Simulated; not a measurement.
# La2F2O2, a composed functional: a self-consistent calculation at fixed positions

Program: an electronic-structure code (development build), plane waves with its own PAW datasets. The cell is a known structure type with other elements put in, then strained and with its atoms displaced. It was generated, and needn't be a real material.

## Input

Lengths are in Å, energies in eV and positions fractional. Keys for the starting density, mixing and convergence are left out.

```yaml
crystal:
  lattice:
    - [3.868158, -0.040727, -0.002455]
    - [-1.96935, 3.3447, 0.060056]
    - [-1.949908, 1.241124, 6.397836]
  atoms:
    - { symbol: La, position: [0.261617, 0.774181, 0.726499] }
    - { symbol: La, position: [0.758044, 0.231833, 0.2828] }
    - { symbol: F, position: [0.387497, 0.602564, 0.133415] }
    - { symbol: F, position: [0.648617, 0.386384, 0.857118] }
    - { symbol: O, position: [0.156231, 0.901433, 0.352055] }
    - { symbol: O, position: [0.856435, 0.070835, 0.645536] }
kpoints:
  mp_grid: { grid: [3, 3, 2], shift: [0, 0, 0] }
magnetization:
  spin_polarized: false
scf:
  occupations: { method: fermi_dirac }
hamiltonian:
  pseudopotentials: { kind: paw }
  xc:
    exchange: pbe
    correlation: pbe
    exx: { coeff: 0.475, omega: 0.127 }
basis:
  ecutwfc: 420
```

## Result

The hybrid ran on the mesh above. Its free energy and density were then corrected to a 6×6×3 mesh, by adding the change that a PBE run showed between the two meshes.

- Free energy: -15279.4438 eV per cell, -2546.5740 eV per atom (its zero depends on the PAW datasets)
- Valence electrons: 48
- k-points at the start of the run: 10
- Spin: not polarised

Electrons near each atom are the smooth valence density's integral over a sphere (radii in Å: La 1.40, F 0.96, O 0.95). The spheres may overlap, only waves up to 11 Å⁻¹ are summed, and the values aren't ionic charges.

| Atom | Electrons |
|---|---|
| La 1 | 8.45 |
| La 2 | 8.46 |
| F 3 | 6.85 |
| F 4 | 6.86 |
| O 5 | 5.90 |
| O 6 | 5.91 |

Long-wave Fourier components of the smooth valence density, as its integral over the cell times exp(-iG·r), in electrons:

| h k l | d, Å | Re | Im |
|---|---|---|---|
| 0 0 1 | 6.374 | -1.33 | 0.28 |
| 1 -1 -1 | 3.333 | -0.46 | 0.50 |
| 1 0 0 | 3.273 | -2.14 | 0.67 |
| 0 1 0 | 3.254 | 0.64 | 0.41 |
| 0 0 2 | 3.187 | -13.0 | 0.33 |
| 0 1 1 | 3.173 | -10.4 | 0.29 |
| 1 -1 0 | 3.163 | -7.16 | 0.17 |
| 1 0 -1 | 3.113 | -4.51 | -0.03 |
| 1 -1 -2 | 2.781 | -12.2 | 3.54 |
| 1 0 1 | 2.744 | -12.5 | 0.55 |
| 0 1 -1 | 2.684 | -11.9 | -0.62 |
| 0 1 2 | 2.553 | 2.94 | 0.01 |
| 1 -1 1 | 2.507 | 2.84 | -0.26 |
| 1 0 -2 | 2.483 | 2.59 | -1.01 |

This state isn't known to be the ground state.
